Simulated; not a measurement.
# Cd4P6Br2, a composed functional: a self-consistent calculation at fixed positions

Program: an electronic-structure code (development build), plane waves with its own PAW datasets. The cell is a slab in vacuum. It was generated, and needn't be a real material.

## Input

Lengths are in Å, energies in eV and positions fractional. Keys for the starting density, mixing and convergence are left out.

```yaml
crystal:
  lattice:
    - [5.959504, 0.0, 0.0]
    - [-0.676481, 5.952187, 0.0]
    - [0.0, 0.0, 17.967376]
  atoms:
    - { symbol: Cd, position: [0.21012, 0.910207, 0.164593] }
    - { symbol: Cd, position: [0.995037, 0.304549, 0.368246] }
    - { symbol: Cd, position: [0.70054, 0.411659, 0.133832] }
    - { symbol: Cd, position: [0.493567, 0.78813, 0.336012] }
    - { symbol: P, position: [0.179167, 0.104615, 0.039493] }
    - { symbol: P, position: [0.189643, 0.26466, 0.240769] }
    - { symbol: P, position: [0.104726, 0.51827, 0.162904] }
    - { symbol: P, position: [0.600999, 0.190827, 0.363697] }
    - { symbol: P, position: [0.525602, 0.439664, 0.248628] }
    - { symbol: P, position: [0.351521, 0.437416, 0.047516] }
    - { symbol: Br, position: [0.675732, 0.934321, 0.135361] }
    - { symbol: Br, position: [0.012185, 0.768103, 0.339836] }
kpoints:
  mp_grid: { grid: [3, 3, 1], shift: [0.0, 0.0, 0.0] }
magnetization:
  spin_polarized: false
scf:
  occupations: { method: fermi_dirac }
  lower_state_search: "off"
hamiltonian:
  pseudopotentials: { kind: paw }
  xc: { exchange: { slater: 0.49, rpw86: 0.51 }, correlation: lyp }
basis:
  ecutwfc: 420
```

## Result

- Free energy: -42646.4205 eV per cell, -3553.8684 eV per atom (its zero depends on the PAW datasets)
- Energy extrapolated to zero smearing: -42646.3346 eV per cell
- Valence electrons: 124
- k-points at the start of the run: 5
- Spin: not polarised

Electrons near each atom are the smooth valence density's integral over a sphere (radii in Å: Cd 1.40, P 1.39, Br 1.40). The spheres may overlap, only waves up to 11 Å⁻¹ are summed, and the values aren't ionic charges.

| Atom | Electrons |
|---|---|
| Cd 1 | 18.91 |
| Cd 2 | 18.75 |
| Cd 3 | 18.92 |
| Cd 4 | 18.70 |
| P 5 | 4.31 |
| P 6 | 4.83 |
| P 7 | 4.70 |
| P 8 | 4.35 |
| P 9 | 4.65 |
| P 10 | 4.37 |
| Br 11 | 6.03 |
| Br 12 | 6.03 |

Long-wave Fourier components of the smooth valence density, as its integral over the cell times exp(-iG·r), in electrons:

| h k l | d, Å | Re | Im |
|---|---|---|---|
| 0 0 1 | 17.967 | 9.67 | -94.1 |
| 0 0 2 | 8.984 | -29.2 | -5.13 |
| 0 0 3 | 5.989 | 4.38 | -26.8 |
| 0 1 0 | 5.952 | -2.76 | -3.73 |
| 1 0 0 | 5.921 | -1.05 | -5.35 |
| 0 1 1 | 5.650 | 0.69 | -0.61 |
| 0 1 -1 | 5.650 | -2.31 | -2.66 |
| 1 0 1 | 5.624 | -9.49 | -1.17 |
| 1 0 -1 | 5.624 | -1.89 | -5.04 |
| 0 1 2 | 4.962 | -3.47 | -9.75 |
| 0 1 -2 | 4.962 | -2.15 | -10.5 |
| 1 0 2 | 4.944 | 3.32 | 9.62 |
| 1 0 -2 | 4.944 | 4.76 | -1.24 |
| 0 0 4 | 4.492 | -53.6 | -4.43 |

This state isn't known to be the ground state.
